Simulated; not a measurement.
# Re8Si8, a composed functional +U: a self-consistent calculation at fixed positions

Program: an electronic-structure code (development build), plane waves with its own PAW datasets. The cell is a slab in vacuum. It was generated, and needn't be a real material.

## Input

Lengths are in Å, energies in eV and positions fractional. Keys for the starting density, mixing and convergence are left out.

```yaml
crystal:
  lattice:
    - [4.710191, 0.0, 0.0]
    - [-0.012907, -4.721631, 0.0]
    - [0.0, 0.0, 24.97230093]
  atoms:
    - { symbol: Re, position: [0.151981, 0.135038, 0.34037713] }
    - { symbol: Re, position: [0.139761, 0.140994, 0.52396601] }
    - { symbol: Re, position: [0.621686, 0.847014, 0.37931338] }
    - { symbol: Re, position: [0.653753, 0.856692, 0.57027001] }
    - { symbol: Re, position: [0.845703, 0.348738, 0.4308464] }
    - { symbol: Re, position: [0.868775, 0.353375, 0.6237321] }
    - { symbol: Re, position: [0.367833, 0.645206, 0.47254768] }
    - { symbol: Re, position: [0.351119, 0.635127, 0.65962288] }
    - { symbol: Si, position: [0.867189, 0.858416, 0.46933555] }
    - { symbol: Si, position: [0.851661, 0.841025, 0.65549235] }
    - { symbol: Si, position: [0.351212, 0.168708, 0.43616322] }
    - { symbol: Si, position: [0.351527, 0.157501, 0.62804989] }
    - { symbol: Si, position: [0.153713, 0.65409, 0.37586023] }
    - { symbol: Si, position: [0.169364, 0.647938, 0.56137908] }
    - { symbol: Si, position: [0.69521, 0.335904, 0.34244329] }
    - { symbol: Si, position: [0.67042, 0.342873, 0.53448944] }
kpoints:
  mp_grid: { grid: [4, 4, 1], shift: [0.0, 0.0, 0.0] }
magnetization:
  spin_polarized: false
scf:
  occupations: { method: cold, width: 0.0428 }
  lower_state_search: "off"
hamiltonian:
  pseudopotentials: { kind: paw }
  xc: { exchange: r2scan, correlation: pbe }
  hubbard:
    projectors: all-electron-ortho-atomic
    sites: [{ species: Re, l: d, u_eff: 1.84 }]
efield:
  axis: 3
  dipole_correction: true
basis:
  ecutwfc: 500
```

## Result

- Free energy: -92120.0131 eV per cell, -5757.5008 eV per atom (its zero depends on the PAW datasets)
- Energy extrapolated to zero smearing: -92120.0125 eV per cell
- Valence electrons: 152
- k-points at the start of the run: 10
- Spin: not polarised

Electrons near each atom are the smooth valence density's integral over a sphere (radii in Å: Re 1.40, Si 1.40). The spheres may overlap, only waves up to 11 Å⁻¹ are summed, and the values aren't ionic charges.

| Atom | Electrons |
|---|---|
| Re 1 | 13.78 |
| Re 2 | 14.18 |
| Re 3 | 13.97 |
| Re 4 | 14.14 |
| Re 5 | 14.18 |
| Re 6 | 13.99 |
| Re 7 | 14.11 |
| Re 8 | 13.77 |
| Si 9 | 4.17 |
| Si 10 | 3.91 |
| Si 11 | 4.26 |
| Si 12 | 3.89 |
| Si 13 | 3.96 |
| Si 14 | 4.11 |
| Si 15 | 3.91 |
| Si 16 | 4.11 |

Eigenvalues of the Hubbard occupation matrices (for one spin):

- Re 1 5d: 0.43 0.51 0.65 0.66 0.84
- Re 2 5d: 0.56 0.58 0.62 0.68 0.73
- Re 3 5d: 0.53 0.59 0.60 0.67 0.71
- Re 4 5d: 0.55 0.57 0.63 0.67 0.73
- Re 5 5d: 0.55 0.58 0.61 0.66 0.74
- Re 6 5d: 0.53 0.57 0.60 0.68 0.74
- Re 7 5d: 0.57 0.58 0.63 0.65 0.71
- Re 8 5d: 0.43 0.51 0.64 0.68 0.83

Long-wave Fourier components of the smooth valence density, as the integral over the cell of the density times exp(-iG·r), in electrons:

| h k l | d, Å | Re | Im |
|---|---|---|---|
| 0 0 1 | 24.972 | -118 | 0.05 |
| 0 0 2 | 12.486 | 43.8 | 0.33 |
| 0 0 3 | 8.324 | 17.8 | -1.17 |
| 0 0 4 | 6.243 | -32.7 | 1.94 |
| 0 0 5 | 4.995 | 10.4 | -2.02 |
| 0 1 0 | 4.722 | 0.30 | -0.31 |
| 1 0 0 | 4.710 | -0.34 | -0.26 |
| 0 1 1 | 4.639 | -8.17 | -11.4 |
| 0 1 -1 | 4.639 | 7.27 | 11.7 |
| 1 0 1 | 4.629 | -0.16 | -4.35 |
| 1 0 -1 | 4.629 | 0.92 | 1.32 |
| 0 1 2 | 4.416 | 7.14 | 9.97 |
| 0 1 -2 | 4.416 | -5.64 | -9.82 |
| 1 0 2 | 4.407 | 0.49 | 4.22 |

This state isn't known to be the ground state.
